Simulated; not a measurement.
# Sn2Te4, r2SCAN: a self-consistent calculation at fixed positions

Program: an electronic-structure code (development build), plane waves with its own PAW datasets. The cell is a known structure type with other elements put in, at an estimated volume. It was generated, and needn't be a real material.

## Input

Lengths are in Å, energies in eV and positions fractional. Keys for the starting density, mixing and convergence are left out.

```yaml
crystal:
  lattice:
    - [0.0, 0.0, 6.480279]
    - [5.354454, -3.321544, 3.240139]
    - [5.354454, 3.321544, -3.240139]
  atoms:
    - { symbol: Sn, position: [0.25, 0.0, 0.0] }
    - { symbol: Sn, position: [0.75, 0.0, 0.0] }
    - { symbol: Te, position: [0.21163, 0.91179, 0.33505] }
    - { symbol: Te, position: [0.78837, 0.08821, 0.66495] }
    - { symbol: Te, position: [0.28837, 0.33505, 0.91179] }
    - { symbol: Te, position: [0.71163, 0.66495, 0.08821] }
kpoints:
  mp_grid: { grid: [4, 3, 3], shift: [0.0, 0.0, 0.0] }
magnetization:
  spin_polarized: false
scf:
  occupations: { method: fermi_dirac }
  lower_state_search: "off"
hamiltonian:
  pseudopotentials: { kind: paw }
  xc: r2scan
basis:
  ecutwfc: 500
```

## Result

- Free energy: -40054.4288 eV per cell, -6675.7381 eV per atom (its zero depends on the PAW datasets)
- Energy extrapolated to zero smearing: -40054.4288 eV per cell
- Valence electrons: 92
- k-points at the start of the run: 14
- Spin: not polarised

Electrons near each atom are the smooth valence density's integral over a sphere (radii in Å: Sn 1.40, Te 1.40). The spheres may overlap, only waves up to 11 Å⁻¹ are summed, and the values aren't ionic charges.

| Atom | Electrons |
|---|---|
| Sn 1 | 12.72 |
| Sn 2 | 12.72 |
| Te 3 | 14.34 |
| Te 4 | 14.34 |
| Te 5 | 14.34 |
| Te 6 | 14.34 |

Long-wave Fourier components of the smooth valence density, as its integral over the cell times exp(-iG·r), in electrons:

| h k l | d, Å | Re | Im |
|---|---|---|---|
| 0 0 1 | 5.645 | 32.3 | 0.00 |
| 0 1 0 | 5.645 | 32.3 | 0.00 |
| 0 1 1 | 5.354 | 23.9 | 0.00 |
| 1 0 -2 | 3.506 | -41.3 | 0.00 |
| 1 2 0 | 3.506 | 41.3 | 0.00 |
| 1 1 1 | 3.506 | -41.3 | 0.00 |
| 1 -1 -1 | 3.506 | 41.3 | 0.00 |
| 0 1 -1 | 3.321 | -18.2 | 0.00 |
| 2 1 -1 | 3.240 | 23.4 | 0.00 |
| 0 1 2 | 3.144 | 10.3 | 0.00 |
| 0 2 1 | 3.144 | 10.3 | 0.00 |
| 1 0 1 | 2.849 | -11.9 | 0.00 |
| 1 1 -2 | 2.849 | -11.9 | 0.00 |
| 1 2 -1 | 2.849 | 11.9 | 0.00 |

This state isn't known to be the ground state.
